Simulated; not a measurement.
# Ni2P2TmVO4Eu2, r2SCAN: a self-consistent calculation at fixed positions

Program: an electronic-structure code (development build), plane waves with its own PAW datasets. The cell is a stack of two films. It was generated, and needn't be a real material.

## Input

Lengths are in Å, energies in eV and positions fractional. Keys for the starting density, mixing and convergence are left out.

```yaml
crystal:
  lattice:
    - [3.482745, -0.05161, -0.051285]
    - [0.05161, -3.741891, 0.01867]
    - [-0.156423, -0.056945, 12.068941]
  atoms:
    - { symbol: Ni, position: [0.386494, 0.512829, 0.054794] }
    - { symbol: Ni, position: [0.816851, 0.040326, 0.055416] }
    - { symbol: P, position: [0.856448, 0.489806, 0.34269] }
    - { symbol: P, position: [0.830485, 0.521852, 0.144169] }
    - { symbol: Tm, position: [0.369996, 0.016011, 0.246139] }
    - { symbol: V, position: [0.603298, 0.462915, 0.708498] }
    - { symbol: O, position: [0.646869, 0.960676, 0.726283] }
    - { symbol: O, position: [0.118015, 0.5004, 0.713941] }
    - { symbol: O, position: [0.586375, 0.449396, 0.556196] }
    - { symbol: O, position: [0.651718, 0.454889, 0.853346] }
    - { symbol: Eu, position: [0.115015, 0.974201, 0.866118] }
    - { symbol: Eu, position: [0.094204, 0.991491, 0.533659] }
kpoints:
  mp_grid: { grid: [5, 5, 2], shift: [0.0, 0.0, 0.0] }
magnetization:
  spin_polarized: false
scf:
  occupations: { method: fermi_dirac, width: 0.1378 }
  lower_state_search: standard
hamiltonian:
  pseudopotentials: { kind: paw }
  xc: r2scan
total_charge: 2
basis:
  ecutwfc: 500
```

## Result

- Free energy: -48909.1822 eV per cell, -4075.7652 eV per atom (its zero depends on the PAW datasets)
- Energy extrapolated to zero smearing: -48908.7269 eV per cell
- Valence electrons: 138
- k-points at the start of the run: 26
- Spin: not polarised

Electrons near each atom are the smooth valence density's integral over a sphere (radii in Å: Ni 1.38, P 1.39, Tm 1.40, V 1.40, O 0.95, Eu 1.40). The spheres may overlap, only waves up to 11 Å⁻¹ are summed, and the values aren't ionic charges.

| Atom | Electrons |
|---|---|
| Ni 1 | 18.26 |
| Ni 2 | 18.10 |
| P 3 | 4.47 |
| P 4 | 5.88 |
| Tm 5 | 20.92 |
| V 6 | 14.92 |
| O 7 | 5.81 |
| O 8 | 5.92 |
| O 9 | 5.70 |
| O 10 | 5.76 |
| Eu 11 | 14.69 |
| Eu 12 | 14.52 |

Long-wave Fourier components of the smooth valence density, as its integral over the cell times exp(-iG·r), in electrons:

| h k l | d, Å | Re | Im |
|---|---|---|---|
| 0 0 1 | 12.065 | 21.6 | 4.02 |
| 0 0 2 | 6.032 | -3.35 | -22.1 |
| 0 0 3 | 4.022 | 0.16 | -5.20 |
| 0 1 0 | 3.741 | 15.6 | -5.63 |
| 0 1 1 | 3.583 | -0.70 | -17.3 |
| 0 1 -1 | 3.562 | 2.19 | 16.3 |
| 1 0 0 | 3.481 | -10.6 | -5.37 |
| 1 0 -1 | 3.369 | 6.48 | -5.71 |
| 1 0 1 | 3.320 | -16.0 | 12.3 |
| 0 1 2 | 3.194 | -5.32 | 8.53 |
| 0 1 -2 | 3.164 | 0.58 | -8.57 |
| 1 0 -2 | 3.052 | 9.89 | -5.52 |
| 0 0 4 | 3.016 | 22.2 | -29.0 |
| 1 0 2 | 2.979 | 22.0 | 15.0 |

This state isn't known to be the ground state.
